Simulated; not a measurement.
# Co2F4Cl7Zn2Cs3, PBE: a self-consistent calculation at fixed positions

Program: an electronic-structure code (development build), plane waves with its own PAW datasets. The cell is a stack of two films. It was generated, and needn't be a real material.

## Input

Lengths are in Å, energies in eV and positions fractional. Keys for the starting density, mixing and convergence are left out.

```yaml
crystal:
  lattice:
    - [5.246227, 0.001178, 0.074772]
    - [-0.00107, -4.869007, 0.07565]
    - [0.225906, -0.251489, 15.967301]
  atoms:
    - { symbol: Co, position: [0.326053, 0.673897, 0.085415] }
    - { symbol: Co, position: [0.820396, 0.20187, 0.089057] }
    - { symbol: F, position: [0.530405, 0.985544, 0.034052] }
    - { symbol: F, position: [0.051253, 0.89452, 0.037675] }
    - { symbol: F, position: [0.121904, 0.378789, 0.128786] }
    - { symbol: F, position: [0.641103, 0.462359, 0.135006] }
    - { symbol: Cl, position: [0.824543, 0.1387, 0.907444] }
    - { symbol: Cl, position: [0.340392, 0.126789, 0.751576] }
    - { symbol: Cl, position: [0.807756, 0.643346, 0.749322] }
    - { symbol: Cl, position: [0.828415, 0.633183, 0.279898] }
    - { symbol: Cl, position: [0.315522, 0.135828, 0.280099] }
    - { symbol: Zn, position: [0.332042, 0.616655, 0.279893] }
    - { symbol: Zn, position: [0.833834, 0.098708, 0.76248] }
    - { symbol: Cs, position: [0.315078, 0.592587, 0.618565] }
    - { symbol: Cs, position: [0.819356, 0.084299, 0.422472] }
    - { symbol: Cl, position: [0.34715, 0.607887, 0.42405] }
    - { symbol: Cl, position: [0.835137, 0.122764, 0.606612] }
    - { symbol: Cs, position: [0.332921, 0.614149, 0.912181] }
kpoints:
  mp_grid: { grid: [4, 4, 2], shift: [0.5, 0.5, 0.0] }
magnetization:
  spin_polarized: false
scf:
  occupations: { method: fermi_dirac }
  lower_state_search: "off"
hamiltonian:
  pseudopotentials: { kind: paw }
  xc: pbe
basis:
  ecutwfc: 420
```

## Result

- Free energy: -44704.4124 eV per cell, -2483.5785 eV per atom (its zero depends on the PAW datasets)
- Energy extrapolated to zero smearing: -44704.1805 eV per cell
- Valence electrons: 162
- k-points at the start of the run: 16
- Spin: not polarised

Electrons near each atom are the smooth valence density's integral over a sphere (radii in Å: Co 1.39, F 0.96, Cl 1.28, Zn 1.40, Cs 1.40). The spheres may overlap, only waves up to 11 Å⁻¹ are summed, and the values aren't ionic charges.

| Atom | Electrons |
|---|---|
| Co 1 | 16.62 |
| Co 2 | 16.78 |
| F 3 | 6.65 |
| F 4 | 6.66 |
| F 5 | 6.68 |
| F 6 | 6.71 |
| Cl 7 | 6.23 |
| Cl 8 | 6.24 |
| Cl 9 | 6.28 |
| Cl 10 | 6.20 |
| Cl 11 | 6.24 |
| Zn 12 | 11.06 |
| Zn 13 | 11.19 |
| Cs 14 | 6.73 |
| Cs 15 | 6.73 |
| Cl 16 | 6.26 |
| Cl 17 | 6.25 |
| Cs 18 | 6.73 |

Long-wave Fourier components of the smooth valence density, as its integral over the cell times exp(-iG·r), in electrons:

| h k l | d, Å | Re | Im |
|---|---|---|---|
| 0 0 1 | 15.957 | 35.4 | -19.2 |
| 0 0 2 | 7.978 | -4.61 | -27.0 |
| 0 0 3 | 5.319 | 10.1 | -39.1 |
| 1 0 0 | 5.245 | -1.24 | 0.24 |
| 1 0 1 | 5.025 | -15.7 | 9.77 |
| 1 0 -1 | 4.941 | 17.2 | -7.49 |
| 0 1 0 | 4.867 | -1.60 | -1.75 |
| 0 1 1 | 4.697 | 11.8 | 19.0 |
| 0 1 -1 | 4.615 | -5.69 | -23.2 |
| 1 0 2 | 4.441 | 0.78 | -4.38 |
| 1 0 -2 | 4.327 | -1.99 | 0.96 |
| 0 1 2 | 4.214 | 1.74 | 10.4 |
| 0 1 -2 | 4.098 | 15.0 | -3.34 |
| 0 0 4 | 3.989 | -6.56 | -32.9 |

This state isn't known to be the ground state.
